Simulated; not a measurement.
# Pd3S8P2, a composed functional: a self-consistent calculation at fixed positions

Program: an electronic-structure code (development build), plane waves with its own PAW datasets. The cell is a slab in vacuum. It was generated, and needn't be a real material.

## Input

Lengths are in Å, energies in eV and positions fractional. Keys for the starting density, mixing and convergence are left out.

```yaml
crystal:
  lattice:
    - [6.727303, 0.0, 0.0]
    - [0.024145, -6.946853, 0.0]
    - [0.0, 0.0, 18.41684]
  atoms:
    - { symbol: Pd, position: [0.063845, 0.966918, 0.281249] }
    - { symbol: Pd, position: [0.839181, 0.987603, 0.121746] }
    - { symbol: Pd, position: [0.307984, 0.008732, 0.120423] }
    - { symbol: S, position: [0.809941, 0.175167, 0.230665] }
    - { symbol: S, position: [0.031822, 0.15998, 0.088708] }
    - { symbol: S, position: [0.287243, 0.168754, 0.227875] }
    - { symbol: S, position: [0.756324, 0.765998, 0.01962] }
    - { symbol: S, position: [0.317852, 0.795438, 0.024294] }
    - { symbol: S, position: [0.543935, 0.800398, 0.180536] }
    - { symbol: P, position: [0.041727, 0.280518, 0.18216] }
    - { symbol: P, position: [0.551557, 0.712565, 0.081881] }
    - { symbol: S, position: [0.055024, 0.573063, 0.181189] }
    - { symbol: S, position: [0.546523, 0.408575, 0.062053] }
kpoints:
  mp_grid: { grid: [3, 3, 1], shift: [0.0, 0.0, 0.0] }
magnetization:
  spin_polarized: false
scf:
  occupations: { method: cold, width: 0.0103 }
  lower_state_search: "off"
hamiltonian:
  pseudopotentials: { kind: paw }
  xc: { exchange: slater, correlation: lda }
basis:
  ecutwfc: 420
```

## Result

- Free energy: -28936.9907 eV per cell, -2225.9224 eV per atom (its zero depends on the PAW datasets)
- Energy extrapolated to zero smearing: -28936.9900 eV per cell
- Valence electrons: 112
- k-points at the start of the run: 5
- Spin: not polarised

Electrons near each atom are the smooth valence density's integral over a sphere (radii in Å: Pd 1.40, S 1.32, P 1.39). The spheres may overlap, only waves up to 11 Å⁻¹ are summed, and the values aren't ionic charges.

| Atom | Electrons |
|---|---|
| Pd 1 | 17.20 |
| Pd 2 | 17.92 |
| Pd 3 | 17.68 |
| S 4 | 5.57 |
| S 5 | 6.62 |
| S 6 | 5.65 |
| S 7 | 5.61 |
| S 8 | 5.49 |
| S 9 | 5.58 |
| P 10 | 6.20 |
| P 11 | 6.31 |
| S 12 | 5.31 |
| S 13 | 5.16 |

Long-wave Fourier components of the smooth valence density, as its integral over the cell times exp(-iG·r), in electrons:

| h k l | d, Å | Re | Im |
|---|---|---|---|
| 0 0 1 | 18.417 | 57.1 | -77.9 |
| 0 0 2 | 9.208 | -15.5 | -57.7 |
| 0 1 0 | 6.947 | 49.0 | 4.67 |
| 1 0 0 | 6.727 | 16.7 | -7.26 |
| 0 1 1 | 6.500 | 16.3 | -31.9 |
| 0 1 -1 | 6.500 | 21.1 | 45.3 |
| 1 0 1 | 6.319 | -12.7 | -17.8 |
| 1 0 -1 | 6.319 | 3.26 | 20.8 |
| 0 0 3 | 6.139 | -18.4 | -15.3 |
| 0 1 2 | 5.546 | -15.4 | -12.9 |
| 0 1 -2 | 5.546 | -14.6 | 33.1 |
| 1 0 2 | 5.432 | -20.0 | 10.5 |
| 1 0 -2 | 5.432 | -21.6 | 5.40 |
| 1 1 0 | 4.841 | 13.3 | -15.7 |

This state isn't known to be the ground state.
